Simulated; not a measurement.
# Ge2Sr2P4O16, PBE: a self-consistent calculation at fixed positions

Program: an electronic-structure code (development build), plane waves with its own PAW datasets. The cell is strained, with displaced atoms. It was generated, and needn't be a real material.

## Input

Lengths are in Å, energies in eV and positions fractional. Keys for the starting density, mixing and convergence are left out.

```yaml
crystal:
  lattice:
    - [4.027913, 7.629339, -0.024277]
    - [3.950503, -2.503081, 0.025756]
    - [-3.487893, -2.52296, -7.329553]
  atoms:
    - { symbol: Ge, position: [0.001861, 0.964953, 0.9902] }
    - { symbol: Ge, position: [0.512534, 0.477998, 0.012378] }
    - { symbol: Sr, position: [0.745599, 0.734002, 0.493831] }
    - { symbol: Sr, position: [0.246685, 0.250347, 0.481711] }
    - { symbol: P, position: [0.083649, 0.460887, 0.791974] }
    - { symbol: P, position: [0.571128, 0.951708, 0.78301] }
    - { symbol: P, position: [0.428227, 0.065396, 0.221526] }
    - { symbol: P, position: [0.905073, 0.523022, 0.196055] }
    - { symbol: O, position: [0.076992, 0.311383, 0.959592] }
    - { symbol: O, position: [0.580497, 0.836103, 0.941536] }
    - { symbol: O, position: [0.394021, 0.145915, 0.040369] }
    - { symbol: O, position: [0.901178, 0.694484, 0.05788] }
    - { symbol: O, position: [0.965387, 0.256332, 0.576259] }
    - { symbol: O, position: [0.460819, 0.781638, 0.608034] }
    - { symbol: O, position: [0.547746, 0.246132, 0.403294] }
    - { symbol: O, position: [0.037734, 0.742635, 0.393866] }
    - { symbol: O, position: [0.264772, 0.506555, 0.808732] }
    - { symbol: O, position: [0.789401, 0.008936, 0.835335] }
    - { symbol: O, position: [0.493471, 0.753451, 0.194413] }
    - { symbol: O, position: [0.996045, 0.253245, 0.191786] }
    - { symbol: O, position: [0.22662, 0.983212, 0.186414] }
    - { symbol: O, position: [0.722812, 0.480025, 0.193216] }
    - { symbol: O, position: [0.011227, 0.718606, 0.809075] }
    - { symbol: O, position: [0.521671, 0.235843, 0.822305] }
kpoints:
  mp_grid: { grid: [3, 4, 3], shift: [0.0, 0.0, 0.0] }
magnetization:
  spin_polarized: false
scf:
  occupations: { method: tetrahedron }
  lower_state_search: "off"
hamiltonian:
  pseudopotentials: { kind: paw }
  xc: pbe
basis:
  ecutwfc: 420
```

## Result

- Free energy: -27790.4233 eV per cell, -1157.9343 eV per atom (its zero depends on the PAW datasets)
- Valence electrons: 164
- k-points at the start of the run: 19
- Spin: not polarised

Electrons near each atom are the smooth valence density's integral over a sphere (radii in Å: Ge 1.40, Sr 1.40, P 1.39, O 0.95). The spheres may overlap, only waves up to 11 Å⁻¹ are summed, and the values aren't ionic charges.

| Atom | Electrons |
|---|---|
| Ge 1 | 15.13 |
| Ge 2 | 14.32 |
| Sr 3 | 7.99 |
| Sr 4 | 8.00 |
| P 5 | 9.33 |
| P 6 | 10.61 |
| P 7 | 9.42 |
| P 8 | 9.30 |
| O 9 | 5.82 |
| O 10 | 5.95 |
| O 11 | 5.90 |
| O 12 | 5.99 |
| O 13 | 5.72 |
| O 14 | 6.06 |
| O 15 | 5.97 |
| O 16 | 5.79 |
| O 17 | 5.94 |
| O 18 | 5.89 |
| O 19 | 5.90 |
| O 20 | 5.95 |
| O 21 | 5.89 |
| O 22 | 6.00 |
| O 23 | 6.15 |
| O 24 | 6.08 |

Long-wave Fourier components of the smooth valence density, as its integral over the cell times exp(-iG·r), in electrons:

| h k l | d, Å | Re | Im |
|---|---|---|---|
| 1 0 0 | 7.558 | 0.90 | 1.25 |
| 0 0 1 | 7.330 | 33.5 | -2.60 |
| 1 0 -1 | 7.276 | -0.18 | 0.44 |
| 0 1 0 | 4.506 | 1.34 | 0.41 |
| 0 1 -1 | 4.372 | 4.23 | -0.60 |
| 1 0 1 | 4.330 | 0.73 | 1.48 |
| 2 0 -1 | 4.296 | 24.0 | -1.47 |
| 1 -1 0 | 4.240 | 20.3 | -4.87 |
| 1 0 -2 | 4.170 | 2.26 | -0.44 |
| 1 1 -1 | 3.961 | 37.5 | 4.81 |
| 2 0 0 | 3.779 | 41.3 | -2.95 |
| 1 -1 -1 | 3.713 | 36.8 | -1.17 |
| 0 0 2 | 3.665 | 19.6 | 3.62 |
| 2 0 -2 | 3.638 | -3.29 | 0.49 |

This state isn't known to be the ground state.
